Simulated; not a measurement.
# Cs2O4H6, a composed functional: a self-consistent calculation at fixed positions

Program: an electronic-structure code (development build), plane waves with its own PAW datasets. The cell is strained, with displaced atoms. It was generated, and needn't be a real material.

## Input

Lengths are in Å, energies in eV and positions fractional. Keys for the starting density, mixing and convergence are left out.

```yaml
crystal:
  lattice:
    - [-3.9e-05, 4.398348, -0.000587]
    - [4.398676, -3.9e-05, 0.000644]
    - [2.198182, 2.200191, -7.763468]
  atoms:
    - { symbol: Cs, position: [0.866153, 0.126065, 0.753749] }
    - { symbol: Cs, position: [0.124868, 0.874871, 0.252255] }
    - { symbol: O, position: [0.705172, 0.459212, 0.090428] }
    - { symbol: O, position: [0.457683, 0.708949, 0.59027] }
    - { symbol: O, position: [0.294723, 0.537791, 0.912066] }
    - { symbol: O, position: [0.542379, 0.303981, 0.411834] }
    - { symbol: H, position: [0.626717, 0.368564, 0.250192] }
    - { symbol: H, position: [0.379705, 0.634479, 0.744283] }
    - { symbol: H, position: [0.498435, 0.502271, 0.001588] }
    - { symbol: H, position: [0.501007, 0.993196, 0.500442] }
    - { symbol: H, position: [0.997793, 0.502869, 0.997528] }
    - { symbol: H, position: [0.491808, 0.496779, 0.500716] }
kpoints:
  mp_grid: { grid: [4, 4, 3], shift: [0.5, 0.5, 0.0] }
magnetization:
  spin_polarized: false
scf:
  occupations: { method: fermi_dirac }
  lower_state_search: "off"
hamiltonian:
  pseudopotentials: { kind: paw }
  xc:
    exchange: { pbe: { weight: 1.0, kappa: 0.656, mu: 0.2006 } }
    correlation: pbe
basis:
  ecutwfc: 420
```

## Result

- Free energy: -13657.5502 eV per cell, -1138.1292 eV per atom (its zero depends on the PAW datasets)
- Energy extrapolated to zero smearing: -13657.5502 eV per cell
- Valence electrons: 48
- k-points at the start of the run: 24
- Spin: not polarised

Electrons near each atom are the smooth valence density's integral over a sphere (radii in Å: Cs 1.40, O 0.95, H 0.66). The spheres may overlap, only waves up to 11 Å⁻¹ are summed, and the values aren't ionic charges.

| Atom | Electrons |
|---|---|
| Cs 1 | 6.69 |
| Cs 2 | 6.69 |
| O 3 | 5.75 |
| O 4 | 5.77 |
| O 5 | 5.73 |
| O 6 | 5.74 |
| H 7 | 0.75 |
| H 8 | 0.76 |
| H 9 | 0.68 |
| H 10 | 0.67 |
| H 11 | 0.67 |
| H 12 | 0.69 |

Long-wave Fourier components of the smooth valence density, as its integral over the cell times exp(-iG·r), in electrons:

| h k l | d, Å | Re | Im |
|---|---|---|---|
| 0 0 1 | 7.763 | 0.06 | -0.01 |
| 0 1 0 | 4.232 | -8.71 | 0.04 |
| 1 0 1 | 4.232 | 8.23 | -0.13 |
| 0 1 1 | 4.232 | -8.13 | -0.03 |
| 1 0 0 | 4.231 | -8.70 | 0.18 |
| 0 0 2 | 3.882 | 1.35 | 0.18 |
| 0 1 -1 | 3.352 | -4.76 | -0.47 |
| 1 0 2 | 3.352 | -4.50 | 0.04 |
| 0 1 2 | 3.351 | -4.50 | -0.12 |
| 1 0 -1 | 3.351 | 4.94 | 0.27 |
| 1 -1 0 | 3.110 | 0.39 | 0.03 |
| 1 1 1 | 3.110 | -0.42 | -0.02 |
| 1 -1 1 | 2.888 | -15.9 | -0.22 |
| 1 1 0 | 2.887 | 15.7 | -0.03 |

This state isn't known to be the ground state.
